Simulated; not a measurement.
# Ni2ZrTeO6, PBE: a self-consistent calculation at fixed positions

Program: an electronic-structure code (development build), plane waves with its own PAW datasets. The cell is a known structure type with other elements put in, then strained and with its atoms displaced. It was generated, and needn't be a real material.

## Input

Lengths are in Å, energies in eV and positions fractional. Keys for the starting density, mixing and convergence are left out.

```yaml
crystal:
  lattice:
    - [5.095755, 0.00797, 0.006767]
    - [-2.540975, 4.428746, -0.024274]
    - [-2.539537, 1.452065, 4.535859]
  atoms:
    - { symbol: Ni, position: [0.298748, 0.704121, 0.857087] }
    - { symbol: Ni, position: [0.771967, 0.246621, 0.295663] }
    - { symbol: Zr, position: [0.991583, 0.017825, 0.963527] }
    - { symbol: Te, position: [0.462991, 0.45344, 0.504936] }
    - { symbol: O, position: [0.113602, 0.262898, 0.263803] }
    - { symbol: O, position: [0.722973, 0.583695, 0.243383] }
    - { symbol: O, position: [0.401763, 0.886708, 0.246697] }
    - { symbol: O, position: [0.232165, 0.389194, 0.748972] }
    - { symbol: O, position: [0.578864, 0.109719, 0.689825] }
    - { symbol: O, position: [0.927194, 0.762887, 0.744318] }
kpoints:
  mp_grid: { grid: [4, 4, 4], shift: [0.5, 0.0, 0.5] }
magnetization:
  spin_polarized: false
scf:
  occupations: { method: fermi_dirac }
  lower_state_search: "off"
hamiltonian:
  pseudopotentials: { kind: paw }
  xc: pbe
basis:
  ecutwfc: 420
```

## Result

- Free energy: -26242.3650 eV per cell, -2624.2365 eV per atom (its zero depends on the PAW datasets)
- Energy extrapolated to zero smearing: -26242.2229 eV per cell
- Valence electrons: 100
- k-points at the start of the run: 32
- Spin: not polarised

Electrons near each atom are the smooth valence density's integral over a sphere (radii in Å: Ni 1.38, Zr 1.40, Te 1.40, O 0.95). The spheres may overlap, only waves up to 11 Å⁻¹ are summed, and the values aren't ionic charges.

| Atom | Electrons |
|---|---|
| Ni 1 | 18.46 |
| Ni 2 | 18.72 |
| Zr 3 | 10.86 |
| Te 4 | 15.37 |
| O 5 | 5.99 |
| O 6 | 5.81 |
| O 7 | 5.74 |
| O 8 | 5.95 |
| O 9 | 5.92 |
| O 10 | 5.77 |

Long-wave Fourier components of the smooth valence density, as its integral over the cell times exp(-iG·r), in electrons:

| h k l | d, Å | Re | Im |
|---|---|---|---|
| 0 0 1 | 4.546 | -0.84 | -0.86 |
| 0 1 0 | 4.227 | -7.71 | -5.40 |
| 1 0 0 | 4.205 | -6.28 | -3.31 |
| 1 -1 -1 | 4.189 | -3.05 | 0.24 |
| 1 -1 0 | 3.716 | -7.42 | 10.7 |
| 1 0 -1 | 3.715 | -9.22 | -8.63 |
| 0 1 1 | 3.700 | -9.95 | 15.7 |
| 0 1 -1 | 2.715 | 29.6 | 15.8 |
| 1 0 1 | 2.697 | 32.3 | -11.5 |
| 1 -1 -2 | 2.689 | 33.6 | 9.54 |
| 1 1 0 | 2.560 | 25.7 | 1.76 |
| 1 -2 -1 | 2.553 | 25.6 | -2.81 |
| 2 -1 -1 | 2.548 | 24.7 | -1.38 |
| 1 -1 1 | 2.327 | -7.19 | 9.03 |

This state isn't known to be the ground state.
